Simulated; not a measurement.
# Se4Al2CdK2RuF6, PBE: a self-consistent calculation at fixed positions

Program: an electronic-structure code (development build), plane waves with its own PAW datasets. The cell is a stack of two films. It was generated, and needn't be a real material.

## Input

Lengths are in Å, energies in eV and positions fractional. Keys for the starting density, mixing and convergence are left out.

```yaml
crystal:
  lattice:
    - [6.098604, 0.199053, -0.065234]
    - [3.239487, 5.763929, -0.025245]
    - [-0.097824, 0.011571, 8.980416]
  atoms:
    - { symbol: Se, position: [0.396439, 0.093895, 0.271238] }
    - { symbol: Se, position: [0.084386, 0.710732, 0.36172] }
    - { symbol: Se, position: [0.745173, 0.300265, 0.504667] }
    - { symbol: Se, position: [0.637988, 0.503768, 0.111967] }
    - { symbol: Al, position: [0.160458, 0.038641, 0.438877] }
    - { symbol: Al, position: [0.481717, 0.386399, 0.317812] }
    - { symbol: Cd, position: [0.087686, 0.147704, 0.026816] }
    - { symbol: K, position: [0.555879, 0.322113, 0.8697] }
    - { symbol: K, position: [0.864326, 0.670729, 0.88642] }
    - { symbol: Ru, position: [0.2281, 0.995432, 0.688661] }
    - { symbol: F, position: [0.436153, 0.775938, 0.875945] }
    - { symbol: F, position: [0.953113, 0.99971, 0.89047] }
    - { symbol: F, position: [0.223508, 0.234748, 0.878289] }
    - { symbol: F, position: [0.836477, 0.336192, 0.672549] }
    - { symbol: F, position: [0.532784, 0.999223, 0.678141] }
    - { symbol: F, position: [0.191761, 0.681194, 0.658215] }
kpoints:
  mp_grid: { grid: [4, 3, 2], shift: [0.0, 0.0, 0.0] }
magnetization:
  spin_polarized: false
scf:
  occupations: { method: fermi_dirac }
  lower_state_search: "off"
hamiltonian:
  pseudopotentials: { kind: paw }
  xc: pbe
basis:
  ecutwfc: 420
```

## Result

- Free energy: -45007.2169 eV per cell, -2812.9511 eV per atom (its zero depends on the PAW datasets)
- Energy extrapolated to zero smearing: -45007.0658 eV per cell
- Valence electrons: 166
- k-points at the start of the run: 14
- Spin: not polarised

Electrons near each atom are the smooth valence density's integral over a sphere (radii in Å: Se 1.40, Al 1.40, Cd 1.40, K 1.40, Ru 1.40, F 0.96). The spheres may overlap, only waves up to 11 Å⁻¹ are summed, and the values aren't ionic charges.

| Atom | Electrons |
|---|---|
| Se 1 | 15.22 |
| Se 2 | 15.01 |
| Se 3 | 16.13 |
| Se 4 | 15.08 |
| Al 5 | 2.65 |
| Al 6 | 2.66 |
| Cd 7 | 19.27 |
| K 8 | 8.06 |
| K 9 | 7.92 |
| Ru 10 | 15.13 |
| F 11 | 6.68 |
| F 12 | 6.76 |
| F 13 | 6.83 |
| F 14 | 6.85 |
| F 15 | 6.71 |
| F 16 | 6.60 |

Long-wave Fourier components of the smooth valence density, as its integral over the cell times exp(-iG·r), in electrons:

| h k l | d, Å | Re | Im |
|---|---|---|---|
| 0 0 1 | 8.979 | 11.3 | 14.5 |
| 0 1 0 | 5.655 | 16.2 | -22.0 |
| 1 1 0 | 5.515 | 18.6 | -32.3 |
| 1 0 0 | 5.218 | 5.73 | -13.2 |
| 0 1 1 | 4.793 | 0.17 | 4.68 |
| 0 1 -1 | 4.777 | 0.50 | -19.8 |
| 1 1 -1 | 4.737 | -19.7 | -30.2 |
| 1 1 1 | 4.662 | 2.87 | -16.9 |
| 1 0 -1 | 4.552 | -0.49 | -7.23 |
| 0 0 2 | 4.489 | -0.86 | 6.90 |
| 1 0 1 | 4.472 | 2.62 | 3.45 |
| 0 1 2 | 3.522 | -25.1 | -13.1 |
| 1 1 -2 | 3.513 | 55.5 | -2.25 |
| 0 1 -2 | 3.510 | -0.73 | -19.9 |

This state isn't known to be the ground state.
